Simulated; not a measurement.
# HoS2Rb, PBE: a self-consistent calculation at fixed positions

Program: an electronic-structure code (development build), plane waves with its own PAW datasets. The cell is strained, with displaced atoms. It was generated, and needn't be a real material.

## Input

Lengths are in Å, energies in eV and positions fractional. Keys for the starting density, mixing and convergence are left out.

```yaml
crystal:
  lattice:
    - [2.009598, 3.448598, 0.000401]
    - [-1.991265, 3.438014, 0.006197]
    - [-0.017044, -2.288351, 7.532195]
  atoms:
    - { symbol: Ho, position: [0.50602, 0.530109, 0.497387], spin: 4, spin_axis: [1.0, 0.0, 0.0] }
    - { symbol: S, position: [0.195806, 0.336103, 0.675362] }
    - { symbol: S, position: [0.775066, 0.727145, 0.326794] }
    - { symbol: Rb, position: [0.947122, 0.979913, 0.021013] }
kpoints:
  mp_grid: { grid: [5, 5, 3], shift: [0.5, 0.5, 0.0] }
magnetization:
  noncollinear: true
  spin_orbit: false
  spin_spiral: { q: [0.5, 0.0, 0.0] }
scf:
  occupations: { method: fermi_dirac }
hamiltonian:
  pseudopotentials: { kind: paw }
  xc: pbe
basis:
  ecutwfc: 420
```

## Result

- Free energy: -16396.9091 eV per cell, -4099.2273 eV per atom (its zero depends on the PAW datasets)
- Energy extrapolated to zero smearing: -16396.9014 eV per cell
- Valence electrons: 42
- k-points at the start of the run: 38
- Spin: spinor wavefunctions

Electrons near each atom are the smooth valence density's integral over a sphere (radii in Å: Ho 1.40, S 1.32, Rb 1.40). The spheres may overlap, only waves up to 11 Å⁻¹ are summed, and the values aren't ionic charges. The spin moments are the program's own, under a smooth weight round each atom that overlaps its neighbours', so an atom can show some of a neighbour's spin and they needn't add up to the total. Each is in the spiral's frame at its atom.

| Atom | Electrons | Spin moment (x, y, z), μB |
|---|---|---|
| Ho 1 | 19.04 | 3.67, 0.00, 0.00 |
| S 2 | 5.45 | 0.01, 0.01, 0.00 |
| S 3 | 5.53 | 0.02, -0.02, 0.00 |
| Rb 4 | 7.49 | 0.00, 0.00, 0.00 |

Long-wave Fourier components of the smooth valence density, as its integral over the cell times exp(-iG·r), in electrons:

| h k l | d, Å | Re | Im |
|---|---|---|---|
| 0 0 1 | 7.534 | -16.5 | -1.27 |
| 0 0 2 | 3.767 | 16.1 | -0.81 |
| 1 0 0 | 3.426 | -8.35 | 2.32 |
| 0 1 0 | 3.414 | -11.7 | 3.81 |
| 1 1 -1 | 3.403 | -6.51 | 5.85 |
| 1 0 -1 | 3.316 | 12.4 | 0.71 |
| 0 1 -1 | 3.298 | 14.3 | -0.91 |
| 1 1 0 | 3.296 | 11.9 | -0.50 |
| 1 0 1 | 2.953 | 21.3 | 0.88 |
| 0 1 1 | 2.950 | 22.4 | -3.38 |
| 1 1 -2 | 2.938 | 18.5 | -0.94 |
| 1 0 -2 | 2.753 | -6.66 | 3.29 |
| 1 1 1 | 2.742 | -7.22 | 3.67 |
| 0 1 -2 | 2.739 | -4.67 | 3.37 |

This state isn't known to be the ground state. An open f shell has many self-consistent states, and a run often ends in a higher one.
